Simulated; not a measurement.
# Sc2Ag2, PBE with spin-orbit coupling: a self-consistent calculation at fixed positions

Program: an electronic-structure code (development build), plane waves with its own PAW datasets. The cell is strained, with displaced atoms. It was generated, and needn't be a real material.

## Input

Lengths are in Å, energies in eV and positions fractional. Keys for the starting density, mixing and convergence are left out.

```yaml
crystal:
  lattice:
    - [6.405518, -0.13462, -0.220852]
    - [-0.06731, 3.541829, -0.105884]
    - [-0.110426, -0.105884, 3.370516]
  atoms:
    - { symbol: Sc, position: [0.249978, 0.55001, 0.502239] }
    - { symbol: Sc, position: [0.758602, 0.468155, 0.469813] }
    - { symbol: Ag, position: [0.999135, 0.011131, 0.00411] }
    - { symbol: Ag, position: [0.509573, 0.954701, 0.98999] }
kpoints:
  mp_grid: { grid: [3, 5, 5], shift: [0.5, 0.0, 0.0] }
magnetization:
  noncollinear: true
  spin_orbit: true
scf:
  occupations: { method: fermi_dirac, width: 0.1371 }
hamiltonian:
  pseudopotentials: { kind: paw_fr }
  xc: pbe
basis:
  ecutwfc: 420
```

## Result

- Free energy: -19458.4002 eV per cell, -4864.6000 eV per atom (its zero depends on the PAW datasets)
- Energy extrapolated to zero smearing: -19458.3036 eV per cell
- Valence electrons: 60
- k-points at the start of the run: 38
- Spin: spinor wavefunctions, with every site's spin moment under 0.01 μB

Electrons near each atom are the smooth valence density's integral over a sphere (radii in Å: Sc 1.40, Ag 1.40). The spheres may overlap, only waves up to 11 Å⁻¹ are summed, and the values aren't ionic charges.

| Atom | Electrons |
|---|---|
| Sc 1 | 9.56 |
| Sc 2 | 9.56 |
| Ag 3 | 18.25 |
| Ag 4 | 18.24 |

Long-wave Fourier components of the smooth valence density, as its integral over the cell times exp(-iG·r), in electrons:

| h k l | d, Å | Re | Im |
|---|---|---|---|
| 1 0 0 | 6.391 | 0.54 | 1.12 |
| 0 1 0 | 3.534 | 13.7 | 3.77 |
| 0 0 1 | 3.360 | 13.6 | -0.71 |
| 2 0 0 | 3.195 | 13.1 | -0.72 |
| 1 -1 0 | 3.151 | -2.93 | 5.30 |
| 1 0 -1 | 3.062 | -1.54 | 2.16 |
| 1 1 0 | 3.038 | 3.19 | -3.93 |
| 1 0 1 | 2.893 | 0.90 | -0.25 |
| 0 1 -1 | 2.516 | 31.8 | 0.38 |
| 2 -1 0 | 2.423 | 29.7 | -3.22 |
| 2 0 -1 | 2.400 | 30.4 | -2.91 |
| 0 1 1 | 2.361 | 28.9 | 2.77 |
| 1 1 -1 | 2.358 | -1.13 | -1.81 |
| 1 -1 1 | 2.325 | 2.15 | 3.47 |

This state isn't known to be the ground state.
